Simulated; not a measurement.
# Cu2Al2Br8, PBE +U: a self-consistent calculation at fixed positions

Program: an electronic-structure code (development build), plane waves with its own PAW datasets. The cell is a slab in vacuum. It was generated, and needn't be a real material.

## Input

Lengths are in Å, energies in eV and positions fractional. Keys for the starting density, mixing and convergence are left out.

```yaml
crystal:
  lattice:
    - [5.566541, 0.0, 0.0]
    - [-0.19575, 10.510535, 0.0]
    - [0.0, 0.0, 17.076787]
  atoms:
    - { symbol: Cu, position: [0.512415, 0.500945, 0.115315], spin: 1.0 }
    - { symbol: Cu, position: [0.554175, 0.984822, 0.123972], spin: -1.0 }
    - { symbol: Al, position: [0.993816, 0.216754, 0.11806] }
    - { symbol: Al, position: [0.503424, 0.750619, 0.277295] }
    - { symbol: Br, position: [0.220045, 0.346624, 0.216587] }
    - { symbol: Br, position: [0.340407, 0.635276, 0.046455] }
    - { symbol: Br, position: [0.770676, 0.403354, 0.059884] }
    - { symbol: Br, position: [0.714342, 0.59272, 0.20783] }
    - { symbol: Br, position: [0.765052, 0.14234, 0.203843] }
    - { symbol: Br, position: [0.746513, 0.869733, 0.029374] }
    - { symbol: Br, position: [0.217368, 0.114518, 0.039013] }
    - { symbol: Br, position: [0.237619, 0.858464, 0.212797] }
kpoints:
  mp_grid: { grid: [3, 2, 1], shift: [0.5, 0.0, 0.0] }
magnetization:
  spin_polarized: true
scf:
  occupations: { method: fermi_dirac }
hamiltonian:
  pseudopotentials: { kind: paw }
  xc: pbe
  hubbard:
    sites: [{ species: Cu, l: d, u_eff: 5.26 }]
    projectors: all-electron-ortho-atomic
basis:
  ecutwfc: 420
```

## Result

- Free energy: -36593.0113 eV per cell, -3049.4176 eV per atom (its zero depends on the PAW datasets)
- Energy extrapolated to zero smearing: -36592.9375 eV per cell
- Valence electrons: 100
- k-points at the start of the run: 4
- Spin: collinear
- Total spin moment of the cell: about 0.1 μB

Electrons near each atom are the smooth valence density's integral over a sphere (radii in Å: Cu 1.40, Al 1.40, Br 1.40). The spheres may overlap, only waves up to 11 Å⁻¹ are summed, and the values aren't ionic charges. The spin moments are the program's own, from other spheres that don't overlap.

| Atom | Electrons | Spin moment, μB |
|---|---|---|
| Cu 1 | 19.51 | -0.04 |
| Cu 2 | 18.45 | -0.02 |
| Al 3 | 2.67 | 0.00 |
| Al 4 | 2.06 | 0.13 |
| Br 5 | 6.07 | -0.01 |
| Br 6 | 6.20 | -0.15 |
| Br 7 | 6.43 | 0.00 |
| Br 8 | 6.26 | 0.06 |
| Br 9 | 6.28 | 0.00 |
| Br 10 | 6.00 | -0.16 |
| Br 11 | 6.18 | -0.01 |
| Br 12 | 6.16 | 0.05 |

Long-wave Fourier components of the smooth valence density, as its integral over the cell times exp(-iG·r), in electrons:

| h k l | d, Å | Re | Im |
|---|---|---|---|
| 0 0 1 | 17.077 | 62.1 | -64.0 |
| 0 1 0 | 10.511 | -0.92 | 1.73 |
| 0 1 1 | 8.951 | -0.34 | 1.82 |
| 0 1 -1 | 8.951 | -0.56 | -0.56 |
| 0 0 2 | 8.538 | -0.21 | -62.9 |
| 0 1 2 | 6.627 | -1.70 | 3.03 |
| 0 1 -2 | 6.627 | 1.59 | -0.20 |
| 0 0 3 | 5.692 | -22.5 | -26.5 |
| 1 0 0 | 5.566 | -34.1 | 8.10 |
| 1 0 1 | 5.292 | -18.9 | 29.3 |
| 1 0 -1 | 5.292 | -29.1 | -16.3 |
| 0 2 0 | 5.255 | 30.5 | 2.45 |
| 0 2 1 | 5.023 | 26.9 | -18.3 |
| 0 2 -1 | 5.023 | 22.7 | 20.2 |

This state isn't known to be the ground state.
